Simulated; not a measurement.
# Ca2BiN3, BLYP: a self-consistent calculation at fixed positions

Program: an electronic-structure code (development build), plane waves with its own PAW datasets. The cell is a known structure type with other elements put in, at an estimated volume, with no exact symmetry. It was generated, and needn't be a real material.

## Input

Lengths are in Å, energies in eV and positions fractional. Keys for the starting density, mixing and convergence are left out.

```yaml
crystal:
  lattice:
    - [0.0335016, 0.01406477, 3.49512477]
    - [-0.01270188, -4.09532106, -0.01630942]
    - [6.57423906, 2.06119635, -1.6765002]
  atoms:
    - { symbol: Ca, position: [0.647418, 0.163399, 0.298701] }
    - { symbol: Ca, position: [0.338918, 0.841168, 0.694775] }
    - { symbol: Bi, position: [0.010796, 0.512512, 0.996302] }
    - { symbol: "N", position: [0.829256, 0.336727, 0.681342] }
    - { symbol: "N", position: [0.147189, 0.660767, 0.311238] }
    - { symbol: "N", position: [0.986854, 0.999142, 0.001707] }
kpoints:
  mp_grid: { grid: [5, 5, 3], shift: [0.0, 0.5, 0.0] }
magnetization:
  spin_polarized: false
scf:
  occupations: { method: cold, width: 0.0114 }
  lower_state_search: "off"
hamiltonian:
  pseudopotentials: { kind: paw }
  xc: blyp
basis:
  ecutwfc: 420
```

## Result

- Free energy: -17225.8873 eV per cell, -2870.9812 eV per atom (its zero depends on the PAW datasets)
- Energy extrapolated to zero smearing: -17225.8873 eV per cell
- Valence electrons: 50
- k-points at the start of the run: 38
- Spin: not polarised

Electrons near each atom are the smooth valence density's integral over a sphere (radii in Å: Ca 1.40, Bi 1.40, N 1.02). The spheres may overlap, only waves up to 11 Å⁻¹ are summed, and the values aren't ionic charges.

| Atom | Electrons |
|---|---|
| Ca 1 | 8.50 |
| Ca 2 | 8.49 |
| Bi 3 | 13.41 |
| N 4 | 4.74 |
| N 5 | 4.75 |
| N 6 | 5.00 |

Long-wave Fourier components of the smooth valence density, as its integral over the cell times exp(-iG·r), in electrons:

| h k l | d, Å | Re | Im |
|---|---|---|---|
| 0 0 1 | 6.584 | 8.14 | 0.04 |
| 0 1 -1 | 3.917 | -1.72 | 0.84 |
| 0 1 0 | 3.904 | -2.73 | 0.64 |
| 1 0 0 | 3.394 | 9.83 | -0.27 |
| 1 0 -1 | 3.362 | 9.44 | -0.39 |
| 0 0 2 | 3.292 | -2.62 | -0.32 |
| 0 1 -2 | 3.003 | -7.86 | 1.39 |
| 0 1 1 | 2.985 | -8.22 | 0.55 |
| 1 0 1 | 2.760 | 14.1 | -0.07 |
| 1 0 -2 | 2.709 | 13.7 | -0.63 |
| 1 -1 0 | 2.669 | -20.0 | -0.80 |
| 1 1 -1 | 2.648 | -19.7 | 1.03 |
| 1 -1 1 | 2.489 | 1.45 | 0.39 |
| 1 1 0 | 2.466 | 2.92 | 1.46 |

This state isn't known to be the ground state.
